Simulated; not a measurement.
# Se2ScRb, PBE: a self-consistent calculation at fixed positions

Program: an electronic-structure code (development build), plane waves with its own PAW datasets. The cell is a known structure type with other elements put in, then strained and with its atoms displaced. It was generated, and needn't be a real material.

## Input

Lengths are in Å, energies in eV and positions fractional. Keys for the starting density, mixing and convergence are left out.

```yaml
crystal:
  lattice:
    - [4.25996, -0.004614, -0.003662]
    - [-2.133976, 3.681884, -0.001295]
    - [-0.003867, -2.459486, 7.507579]
  atoms:
    - { symbol: Se, position: [0.22676, 0.432823, 0.662946] }
    - { symbol: Se, position: [0.731465, 0.585561, 0.296041] }
    - { symbol: Sc, position: [0.531981, 0.952192, 0.447977] }
    - { symbol: Rb, position: [0.960951, 0.979513, 0.011397] }
kpoints:
  mp_grid: { grid: [5, 5, 3], shift: [0.5, 0.0, 0.0] }
magnetization:
  spin_polarized: false
scf:
  occupations: { method: fermi_dirac }
  lower_state_search: "off"
hamiltonian:
  pseudopotentials: { kind: paw }
  xc: pbe
basis:
  ecutwfc: 420
```

## Result

- Free energy: -16346.2090 eV per cell, -4086.5523 eV per atom (its zero depends on the PAW datasets)
- Energy extrapolated to zero smearing: -16346.2089 eV per cell
- Valence electrons: 52
- k-points at the start of the run: 38
- Spin: not polarised

Electrons near each atom are the smooth valence density's integral over a sphere (radii in Å: Se 1.40, Sc 1.40, Rb 1.40). The spheres may overlap, only waves up to 11 Å⁻¹ are summed, and the values aren't ionic charges.

| Atom | Electrons |
|---|---|
| Se 1 | 14.98 |
| Se 2 | 15.30 |
| Sc 3 | 9.60 |
| Rb 4 | 7.50 |

Long-wave Fourier components of the smooth valence density, as its integral over the cell times exp(-iG·r), in electrons:

| h k l | d, Å | Re | Im |
|---|---|---|---|
| 0 0 1 | 7.505 | -13.7 | -5.14 |
| 0 0 2 | 3.753 | -5.09 | -0.56 |
| 1 -1 0 | 3.642 | 9.70 | 6.16 |
| 1 0 0 | 3.634 | -1.70 | 2.79 |
| 0 1 -1 | 3.632 | -3.65 | 1.45 |
| 1 -1 1 | 3.506 | -10.9 | -8.63 |
| 1 0 -1 | 3.503 | -11.3 | -2.09 |
| 0 1 0 | 3.496 | -9.61 | 3.98 |
| 1 -1 -1 | 3.087 | 22.6 | -2.97 |
| 0 1 -2 | 3.082 | 30.1 | -7.56 |
| 1 0 1 | 3.079 | 30.2 | 6.75 |
| 1 0 -2 | 2.854 | 15.0 | 4.08 |
| 1 -1 2 | 2.853 | 4.75 | 2.40 |
| 0 1 1 | 2.847 | 15.5 | -2.12 |

This state isn't known to be the ground state.
